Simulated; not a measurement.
# ZrSe2, PBE: a self-consistent calculation at fixed positions

Program: an electronic-structure code (development build), plane waves with its own PAW datasets. The cell matches entry 1539555 of the Crystallography Open Database, at 0.976 times its volume per atom.

## Input

Lengths are in Å, energies in eV and positions fractional. Keys for the starting density, mixing and convergence are left out.

```yaml
crystal:
  lattice:
    - [3.76763048, 0.0, 0.0]
    - [-1.88381524, 3.26285926, 0.0]
    - [0.0, 0.0, 6.1424876]
  atoms:
    - { symbol: Zr, position: [0.0, 0.0, 0.0] }
    - { symbol: Se, position: [0.3333, 0.6667, 0.25] }
    - { symbol: Se, position: [0.6667, 0.3333, 0.75] }
kpoints:
  mp_grid: { grid: [6, 6, 3], shift: [0.0, 0.0, 0.5] }
magnetization:
  spin_polarized: false
scf:
  occupations: { method: cold, width: 0.0158 }
  lower_state_search: "off"
hamiltonian:
  pseudopotentials: { kind: paw }
  xc: pbe
basis:
  ecutwfc: 420
```

## Result

- Free energy: -15125.9900 eV per cell, -5041.9967 eV per atom (its zero depends on the PAW datasets)
- Energy extrapolated to zero smearing: -15125.9900 eV per cell
- Valence electrons: 44
- k-points at the start of the run: 34
- Spin: not polarised

Electrons near each atom are the smooth valence density's integral over a sphere (radii in Å: Zr 1.40, Se 1.40). The spheres may overlap, only waves up to 11 Å⁻¹ are summed, and the values aren't ionic charges.

| Atom | Electrons |
|---|---|
| Zr 1 | 10.02 |
| Se 2 | 15.17 |
| Se 3 | 15.17 |

Long-wave Fourier components of the smooth valence density, as its integral over the cell times exp(-iG·r), in electrons:

| h k l | d, Å | Re | Im |
|---|---|---|---|
| 0 0 1 | 6.143 | 9.74 | 0.00 |
| 1 -1 0 | 3.263 | -5.11 | 0.00 |
| 0 1 0 | 3.263 | -5.10 | 0.00 |
| 1 0 0 | 3.263 | -5.10 | 0.00 |
| 0 0 2 | 3.071 | -16.1 | 0.00 |
| 1 -1 1 | 2.882 | 23.9 | 0.00 |
| 1 -1 -1 | 2.882 | -12.9 | 0.00 |
| 0 1 1 | 2.881 | 23.9 | 0.00 |
| 0 1 -1 | 2.881 | -12.9 | 0.00 |
| 1 0 1 | 2.881 | -12.9 | 0.00 |
| 1 0 -1 | 2.881 | 23.9 | 0.00 |
| 1 -1 2 | 2.236 | 12.7 | 0.00 |
| 1 -1 -2 | 2.236 | 12.4 | 0.00 |
| 0 1 2 | 2.236 | 12.7 | 0.00 |

This state isn't known to be the ground state.
